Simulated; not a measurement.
# Y6Ga2N5, PBEsol: a self-consistent calculation at fixed positions

Program: an electronic-structure code (development build), plane waves with its own PAW datasets. The cell is a crystal's, with a point defect. It was generated, and needn't be a real material.

## Input

Lengths are in Å, energies in eV and positions fractional. Keys for the starting density, mixing and convergence are left out.

```yaml
crystal:
  lattice:
    - [7.475499, 0.147036, -0.105042]
    - [-3.610413, 6.335089, -0.078632]
    - [-0.074931, -0.108031, 5.236312]
  atoms:
    - { symbol: "Y", position: [0.365873, 0.266482, 0.259882] }
    - { symbol: "Y", position: [0.074778, 0.327302, 0.781471] }
    - { symbol: "Y", position: [0.731894, 0.084379, 0.291552] }
    - { symbol: "Y", position: [0.617812, 0.717885, 0.742437] }
    - { symbol: "Y", position: [0.946198, 0.666295, 0.247293] }
    - { symbol: "Y", position: [0.285508, 0.914057, 0.777025] }
    - { symbol: Ga, position: [0.367746, 0.719039, 0.238494] }
    - { symbol: Ga, position: [0.656466, 0.320205, 0.74208] }
    - { symbol: "N", position: [0.111721, 0.410272, 0.269981] }
    - { symbol: "N", position: [0.686062, 0.093141, 0.775543] }
    - { symbol: "N", position: [0.866716, 0.595262, 0.786749] }
    - { symbol: "N", position: [0.310926, 0.918876, 0.245392] }
    - { symbol: "N", position: [0.393424, 0.269372, 0.744406] }
kpoints:
  mp_grid: { grid: [3, 3, 4], shift: [0.0, 0.5, 0.5] }
magnetization:
  spin_polarized: false
scf:
  occupations: { method: fermi_dirac }
  lower_state_search: "off"
hamiltonian:
  pseudopotentials: { kind: paw }
  xc: pbesol
basis:
  ecutwfc: 420
```

## Result

- Free energy: -32159.5148 eV per cell, -2473.8088 eV per atom (its zero depends on the PAW datasets)
- Energy extrapolated to zero smearing: -32159.4097 eV per cell
- Valence electrons: 117
- k-points at the start of the run: 18
- Spin: not polarised

Electrons near each atom are the smooth valence density's integral over a sphere (radii in Å: Y 1.40, Ga 1.40, N 1.02). The spheres may overlap, only waves up to 11 Å⁻¹ are summed, and the values aren't ionic charges.

| Atom | Electrons |
|---|---|
| Y 1 | 8.87 |
| Y 2 | 8.77 |
| Y 3 | 8.87 |
| Y 4 | 8.85 |
| Y 5 | 8.79 |
| Y 6 | 8.90 |
| Ga 7 | 12.91 |
| Ga 8 | 13.40 |
| N 9 | 4.62 |
| N 10 | 4.85 |
| N 11 | 4.75 |
| N 12 | 4.97 |
| N 13 | 4.84 |

Long-wave Fourier components of the smooth valence density, as its integral over the cell times exp(-iG·r), in electrons:

| h k l | d, Å | Re | Im |
|---|---|---|---|
| 1 0 0 | 6.563 | -14.3 | -2.96 |
| 0 1 0 | 6.401 | -3.66 | -4.05 |
| 1 -1 0 | 6.345 | -18.1 | -3.44 |
| 0 0 1 | 5.232 | 1.51 | 4.21 |
| 1 0 -1 | 4.183 | 19.8 | 1.35 |
| 0 1 -1 | 4.133 | -15.6 | 5.79 |
| 1 -1 -1 | 4.043 | -13.1 | -5.61 |
| 1 -1 1 | 4.030 | 10.4 | 3.73 |
| 1 0 1 | 4.005 | -16.3 | -7.04 |
| 0 1 1 | 3.973 | 14.0 | -0.82 |
| 1 1 0 | 3.768 | -3.55 | -1.46 |
| 2 -1 0 | 3.735 | 1.14 | -0.05 |
| 1 -2 0 | 3.645 | -5.53 | 6.97 |
| 2 0 0 | 3.281 | -11.7 | 4.51 |

This state isn't known to be the ground state.
